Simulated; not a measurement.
# Rb2O10Am2C2, PBE: a self-consistent calculation at fixed positions

Program: an electronic-structure code (development build), plane waves with its own PAW datasets. The cell matches entry 1527345 of the Crystallography Open Database, at 1.013 times its volume per atom.

## Input

Lengths are in Å, energies in eV and positions fractional. Keys for the starting density, mixing and convergence are left out.

```yaml
crystal:
  lattice:
    - [2.57124, 4.453518, 0.0]
    - [-2.57124, 4.453518, 0.0]
    - [0.0, 0.0, 10.505926]
  atoms:
    - { symbol: Rb, position: [0.0, 0.0, 0.0] }
    - { symbol: Rb, position: [0.0, 0.0, 0.5] }
    - { symbol: O, position: [0.3333, 0.3334, 0.435] }
    - { symbol: O, position: [0.6666, 0.6667, 0.935] }
    - { symbol: O, position: [0.3333, 0.3334, 0.065] }
    - { symbol: O, position: [0.6667, 0.6667, 0.565] }
    - { symbol: Am, position: [0.3333, 0.3334, 0.25] }
    - { symbol: Am, position: [0.6666, 0.6667, 0.75] }
    - { symbol: O, position: [0.811, 0.811, 0.25] }
    - { symbol: O, position: [0.189, 0.622, 0.75] }
    - { symbol: O, position: [0.378, 0.811, 0.25] }
    - { symbol: O, position: [0.189, 0.189, 0.75] }
    - { symbol: O, position: [0.811, 0.378, 0.25] }
    - { symbol: O, position: [0.622, 0.189, 0.75] }
    - { symbol: C, position: [0.6667, 0.6666, 0.25] }
    - { symbol: C, position: [0.3334, 0.3333, 0.75] }
kpoints:
  mp_grid: { grid: [4, 4, 2], shift: [0.0, 0.0, 0.5] }
magnetization:
  spin_polarized: false
scf:
  occupations: { method: fermi_dirac }
  lower_state_search: "off"
hamiltonian:
  pseudopotentials: { kind: paw }
  xc: pbe
basis:
  ecutwfc: 420
```

## Result

- Free energy: -43944.5653 eV per cell, -2746.5353 eV per atom (its zero depends on the PAW datasets)
- Energy extrapolated to zero smearing: -43944.1456 eV per cell
- Valence electrons: 120
- k-points at the start of the run: 16
- Spin: not polarised

Electrons near each atom are the smooth valence density's integral over a sphere (radii in Å: Rb 1.40, O 0.95, Am 1.40, C 1.06). The spheres may overlap, only waves up to 11 Å⁻¹ are summed, and the values aren't ionic charges.

| Atom | Electrons |
|---|---|
| Rb 1 | 7.47 |
| Rb 2 | 7.47 |
| O 3 | 5.59 |
| O 4 | 5.59 |
| O 5 | 5.59 |
| O 6 | 5.59 |
| Am 7 | 14.81 |
| Am 8 | 14.81 |
| O 9 | 5.95 |
| O 10 | 5.95 |
| O 11 | 5.95 |
| O 12 | 5.95 |
| O 13 | 5.95 |
| O 14 | 5.95 |
| C 15 | 6.01 |
| C 16 | 6.01 |

Long-wave Fourier components of the smooth valence density, as the integral over the cell of the density times exp(-iG·r), in electrons:

| h k l | d, Å | Re | Im |
|---|---|---|---|
| 0 0 2 | 5.253 | -36.5 | 0.00 |
| 0 1 0 | 4.454 | -12.9 | 0.01 |
| 1 0 0 | 4.454 | -12.9 | 0.00 |
| 1 1 0 | 4.454 | -12.9 | 0.00 |
| 0 1 1 | 4.100 | -10.2 | 0.01 |
| 0 1 -1 | 4.100 | 10.2 | -0.01 |
| 1 0 1 | 4.100 | -10.2 | -0.01 |
| 1 0 -1 | 4.100 | 10.1 | 0.01 |
| 1 1 1 | 4.100 | 10.2 | 0.00 |
| 1 1 -1 | 4.100 | -10.2 | 0.00 |
| 0 1 2 | 3.397 | 14.8 | 0.00 |
| 0 1 -2 | 3.397 | 14.8 | 0.00 |
| 1 0 2 | 3.397 | 14.8 | 0.00 |
| 1 0 -2 | 3.397 | 14.8 | 0.00 |

This state isn't known to be the ground state.
